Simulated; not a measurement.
# Mg2Fe3N8, PBE: a self-consistent calculation at fixed positions

Program: an electronic-structure code (development build), plane waves with its own PAW datasets. The cell is a crystal's, with a point defect. It was generated, and needn't be a real material.

## Input

Lengths are in Å, energies in eV and positions fractional. Keys for the starting density, mixing and convergence are left out.

```yaml
crystal:
  lattice:
    - [0.073598, 4.299735, 4.197797]
    - [4.120136, 0.151592, 4.119803]
    - [4.290784, 4.392389, -0.019056]
  atoms:
    - { symbol: Mg, position: [0.030418, 0.9881, 0.982345] }
    - { symbol: Mg, position: [0.285421, 0.261137, 0.229981] }
    - { symbol: Fe, position: [0.636556, 0.632134, 0.622603] }
    - { symbol: Fe, position: [0.130485, 0.639517, 0.611668] }
    - { symbol: Fe, position: [0.633641, 0.104867, 0.652979] }
    - { symbol: "N", position: [0.367159, 0.372916, 0.39126] }
    - { symbol: "N", position: [0.367055, 0.884546, 0.883291] }
    - { symbol: "N", position: [0.355305, 0.40649, 0.863936] }
    - { symbol: "N", position: [0.895256, 0.362896, 0.853505] }
    - { symbol: "N", position: [0.841915, 0.401809, 0.371393] }
    - { symbol: "N", position: [0.873505, 0.888329, 0.910389] }
    - { symbol: "N", position: [0.340839, 0.881943, 0.420547] }
    - { symbol: "N", position: [0.858719, 0.909363, 0.376941] }
kpoints:
  mp_grid: { grid: [4, 4, 4], shift: [0.0, 0.0, 0.0] }
magnetization:
  spin_polarized: false
scf:
  occupations: { method: gaussian, width: 0.1498 }
  lower_state_search: "off"
hamiltonian:
  pseudopotentials: { kind: paw }
  xc: pbe
basis:
  ecutwfc: 420
```

## Result

- Free energy: -20342.0427 eV per cell, -1564.7725 eV per atom (its zero depends on the PAW datasets)
- Energy extrapolated to zero smearing: -20341.9466 eV per cell
- Valence electrons: 108
- k-points at the start of the run: 36
- Spin: not polarised

Electrons near each atom are the smooth valence density's integral over a sphere (radii in Å: Mg 1.40, Fe 1.40, N 1.02). The spheres may overlap, only waves up to 11 Å⁻¹ are summed, and the values aren't ionic charges.

| Atom | Electrons |
|---|---|
| Mg 1 | 11.91 |
| Mg 2 | 10.58 |
| Fe 3 | 15.89 |
| Fe 4 | 16.04 |
| Fe 5 | 15.86 |
| N 6 | 4.57 |
| N 7 | 4.68 |
| N 8 | 4.68 |
| N 9 | 4.57 |
| N 10 | 4.46 |
| N 11 | 4.60 |
| N 12 | 4.63 |
| N 13 | 4.63 |

Long-wave Fourier components of the smooth valence density, as its integral over the cell times exp(-iG·r), in electrons:

| h k l | d, Å | Re | Im |
|---|---|---|---|
| 0 0 1 | 4.959 | -19.6 | 23.3 |
| 1 1 1 | 4.926 | 0.50 | -0.50 |
| 1 0 0 | 4.817 | -1.60 | -0.05 |
| 0 1 0 | 4.697 | 1.08 | 4.09 |
| 1 0 1 | 4.264 | -0.90 | -12.6 |
| 1 1 0 | 4.167 | 0.91 | 14.4 |
| 0 1 1 | 4.163 | 0.80 | -11.8 |
| 1 1 2 | 3.069 | 25.4 | 0.51 |
| 2 1 1 | 3.003 | 2.61 | -2.43 |
| 1 0 -1 | 2.981 | 24.2 | -2.32 |
| 0 1 -1 | 2.958 | 25.7 | -6.48 |
| 1 2 1 | 2.910 | 2.90 | -2.50 |
| 1 -1 0 | 2.896 | 3.05 | -1.06 |
| 2 1 2 | 2.608 | 11.5 | -10.7 |

This state isn't known to be the ground state.
